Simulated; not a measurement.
# Na4Bi2, a composed functional: a self-consistent calculation at fixed positions

Program: an electronic-structure code (development build), plane waves with its own PAW datasets. The cell is a known structure type with other elements put in, then strained and with its atoms displaced. It was generated, and needn't be a real material.

## Input

Lengths are in Å, energies in eV and positions fractional. Keys for the starting density, mixing and convergence are left out.

```yaml
crystal:
  lattice:
    - [0.007196, 4.763903, 0.000456]
    - [4.669021, 0.007196, -0.049339]
    - [2.425165, 2.384744, -8.585389]
  atoms:
    - { symbol: Na, position: [0.477101, 0.017125, 0.007493] }
    - { symbol: Na, position: [0.038823, 0.498321, 0.003842] }
    - { symbol: Na, position: [0.335965, 0.38712, 0.346115] }
    - { symbol: Na, position: [0.670974, 0.648382, 0.672365] }
    - { symbol: Bi, position: [0.093492, 0.128389, 0.726603] }
    - { symbol: Bi, position: [0.861532, 0.874404, 0.291574] }
kpoints:
  mp_grid: { grid: [4, 4, 2], shift: [0.0, 0.0, 0.0] }
magnetization:
  spin_polarized: false
scf:
  occupations: { method: fermi_dirac }
  lower_state_search: "off"
hamiltonian:
  pseudopotentials: { kind: paw }
  xc: { exchange: r2scan, correlation: pbe }
basis:
  ecutwfc: 500
```

## Result

- Free energy: -30774.3614 eV per cell, -5129.0602 eV per atom (its zero depends on the PAW datasets)
- Energy extrapolated to zero smearing: -30774.3050 eV per cell
- Valence electrons: 66
- k-points at the start of the run: 20
- Spin: not polarised

Electrons near each atom are the smooth valence density's integral over a sphere (radii in Å: Na 1.40, Bi 1.40). The spheres may overlap, only waves up to 11 Å⁻¹ are summed, and the values aren't ionic charges.

| Atom | Electrons |
|---|---|
| Na 1 | 8.24 |
| Na 2 | 8.25 |
| Na 3 | 8.22 |
| Na 4 | 8.22 |
| Bi 5 | 12.83 |
| Bi 6 | 12.82 |

Long-wave Fourier components of the smooth valence density, as its integral over the cell times exp(-iG·r), in electrons:

| h k l | d, Å | Re | Im |
|---|---|---|---|
| 0 0 1 | 8.559 | 2.51 | 0.23 |
| 1 0 0 | 4.590 | 9.05 | -0.39 |
| 1 0 1 | 4.589 | 3.73 | -1.20 |
| 0 1 1 | 4.528 | 8.43 | -1.20 |
| 0 1 0 | 4.480 | 5.32 | 0.12 |
| 0 0 2 | 4.280 | -11.6 | 1.99 |
| 1 0 -1 | 3.657 | -0.63 | -5.38 |
| 1 0 2 | 3.657 | -4.17 | -4.85 |
| 0 1 2 | 3.651 | -4.16 | -2.10 |
| 0 1 -1 | 3.577 | -1.75 | -2.18 |
| 1 1 1 | 3.339 | 16.5 | 0.56 |
| 1 -1 0 | 3.329 | 17.2 | 3.82 |
| 1 1 2 | 3.127 | -29.7 | 4.48 |
| 1 -1 -1 | 3.119 | -24.6 | -2.31 |

This state isn't known to be the ground state.
